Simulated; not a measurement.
# Ti2S6Ba2, a composed functional: a self-consistent calculation at fixed positions

Program: an electronic-structure code (development build), plane waves with its own PAW datasets. The cell is strained, with displaced atoms. It was generated, and needn't be a real material.

## Input

Lengths are in Å, energies in eV and positions fractional. Keys for the starting density, mixing and convergence are left out.

```yaml
crystal:
  lattice:
    - [6.689803, 0.048591, 0.102506]
    - [-3.302821, 5.857917, 0.026123]
    - [0.087971, 0.076677, 5.563057]
  atoms:
    - { symbol: Ti, position: [0.987687, 0.004007, 0.018803] }
    - { symbol: Ti, position: [0.010173, 0.983869, 0.536504] }
    - { symbol: S, position: [0.169178, 0.331239, 0.267403] }
    - { symbol: S, position: [0.83521, 0.157205, 0.766588] }
    - { symbol: S, position: [0.65407, 0.834098, 0.216304] }
    - { symbol: S, position: [0.839826, 0.65547, 0.719395] }
    - { symbol: S, position: [0.180931, 0.840679, 0.235006] }
    - { symbol: S, position: [0.331692, 0.152753, 0.739303] }
    - { symbol: Ba, position: [0.340549, 0.664762, 0.739024] }
    - { symbol: Ba, position: [0.689916, 0.339454, 0.221458] }
kpoints:
  mp_grid: { grid: [2, 2, 2], shift: [0, 0, 0] }
magnetization:
  spin_polarized: false
scf:
  occupations: { method: fermi_dirac }
hamiltonian:
  pseudopotentials: { kind: paw }
  xc:
    exchange: pbe
    correlation: pbe
    exx: { coeff: 0.398, omega: 0.219 }
basis:
  ecutwfc: 420
```

## Result

The hybrid ran on the mesh above. Its free energy and density were then corrected to a 3×3×3 mesh, by adding the change that a PBE run showed between the two meshes.

- Free energy: -22347.2459 eV per cell, -2234.7246 eV per atom (its zero depends on the PAW datasets)
- Valence electrons: 80
- k-points at the start of the run: 8
- Spin: not polarised

Electrons near each atom are the smooth valence density's integral over a sphere (radii in Å: Ti 1.40, S 1.32, Ba 1.40). The spheres may overlap, only waves up to 11 Å⁻¹ are summed, and the values aren't ionic charges.

| Atom | Electrons |
|---|---|
| Ti 1 | 11.27 |
| Ti 2 | 11.33 |
| S 3 | 5.42 |
| S 4 | 5.53 |
| S 5 | 5.47 |
| S 6 | 5.51 |
| S 7 | 5.44 |
| S 8 | 5.48 |
| Ba 9 | 7.30 |
| Ba 10 | 7.30 |

Long-wave Fourier components of the smooth valence density, as the integral over the cell of the density times exp(-iG·r), in electrons:

| h k l | d, Å | Re | Im |
|---|---|---|---|
| 0 1 0 | 5.880 | 18.4 | 0.91 |
| 1 0 0 | 5.848 | 18.2 | 0.09 |
| 1 -1 0 | 5.779 | 16.7 | -0.04 |
| 0 0 1 | 5.560 | 1.16 | 1.13 |
| 1 0 1 | 4.113 | 1.87 | 3.93 |
| 0 1 1 | 4.095 | -1.44 | -0.38 |
| 1 -1 1 | 4.034 | -2.20 | 4.18 |
| 0 1 -1 | 3.987 | 3.81 | -2.69 |
| 1 -1 -1 | 3.980 | 0.50 | 1.00 |
| 1 0 -1 | 3.951 | -2.91 | 2.25 |
| 1 1 0 | 3.402 | 17.3 | -1.12 |
| 1 -2 0 | 3.362 | 16.9 | -0.76 |
| 2 -1 0 | 3.343 | 16.7 | -2.03 |
| 1 1 1 | 2.954 | 0.63 | 0.94 |

This state isn't known to be the ground state.
